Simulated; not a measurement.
# Ru4Te8, PBE: a self-consistent calculation at fixed positions

Program: an electronic-structure code (development build), plane waves with its own PAW datasets. The cell is a slab in vacuum. It was generated, and needn't be a real material.

## Input

Lengths are in Å, energies in eV and positions fractional. Keys for the starting density, mixing and convergence are left out.

```yaml
crystal:
  lattice:
    - [6.666014, 0.0, 0.0]
    - [-0.139066, 6.662479, 0.0]
    - [0.0, 0.0, 17.954522]
  atoms:
    - { symbol: Ru, position: [0.983782, 0.05782, 0.025305] }
    - { symbol: Ru, position: [0.011557, 0.404075, 0.187013] }
    - { symbol: Ru, position: [0.510925, 0.531203, 0.023574] }
    - { symbol: Ru, position: [0.494189, 0.935138, 0.192928] }
    - { symbol: Te, position: [0.336812, 0.912569, 0.053592] }
    - { symbol: Te, position: [0.352293, 0.272048, 0.235789] }
    - { symbol: Te, position: [0.611794, 0.553827, 0.155861] }
    - { symbol: Te, position: [0.631676, 0.938083, 0.329976] }
    - { symbol: Te, position: [0.117874, 0.396856, 0.058609] }
    - { symbol: Te, position: [0.132975, 0.794656, 0.226368] }
    - { symbol: Te, position: [0.888203, 0.056835, 0.161005] }
    - { symbol: Te, position: [0.852917, 0.44169, 0.331754] }
kpoints:
  mp_grid: { grid: [3, 3, 1], shift: [0.0, 0.0, 0.0] }
magnetization:
  spin_polarized: false
scf:
  occupations: { method: fermi_dirac }
  lower_state_search: "off"
hamiltonian:
  pseudopotentials: { kind: paw }
  xc: pbe
basis:
  ecutwfc: 420
```

## Result

- Free energy: -79348.4266 eV per cell, -6612.3689 eV per atom (its zero depends on the PAW datasets)
- Energy extrapolated to zero smearing: -79348.2451 eV per cell
- Valence electrons: 192
- k-points at the start of the run: 5
- Spin: not polarised

Electrons near each atom are the smooth valence density's integral over a sphere (radii in Å: Ru 1.40, Te 1.40). The spheres may overlap, only waves up to 11 Å⁻¹ are summed, and the values aren't ionic charges.

| Atom | Electrons |
|---|---|
| Ru 1 | 15.13 |
| Ru 2 | 15.37 |
| Ru 3 | 14.90 |
| Ru 4 | 15.22 |
| Te 5 | 14.05 |
| Te 6 | 14.13 |
| Te 7 | 14.14 |
| Te 8 | 13.94 |
| Te 9 | 14.25 |
| Te 10 | 14.13 |
| Te 11 | 14.28 |
| Te 12 | 13.90 |

Long-wave Fourier components of the smooth valence density, as its integral over the cell times exp(-iG·r), in electrons:

| h k l | d, Å | Re | Im |
|---|---|---|---|
| 0 0 1 | 17.954 | 77.6 | -130 |
| 0 0 2 | 8.977 | -27.2 | -57.8 |
| 1 0 0 | 6.665 | 2.96 | -2.71 |
| 0 1 0 | 6.662 | 3.19 | -6.28 |
| 1 0 1 | 6.248 | 7.95 | -22.7 |
| 1 0 -1 | 6.248 | -0.17 | -20.0 |
| 0 1 1 | 6.246 | -3.24 | -7.01 |
| 0 1 -1 | 6.246 | 4.14 | -0.34 |
| 0 0 3 | 5.985 | 4.00 | -2.06 |
| 1 0 2 | 5.351 | -17.8 | -15.0 |
| 1 0 -2 | 5.351 | 21.6 | -5.33 |
| 0 1 2 | 5.350 | -6.36 | -1.17 |
| 0 1 -2 | 5.350 | -1.10 | 0.49 |
| 1 -1 0 | 4.762 | -4.18 | 21.7 |

This state isn't known to be the ground state.
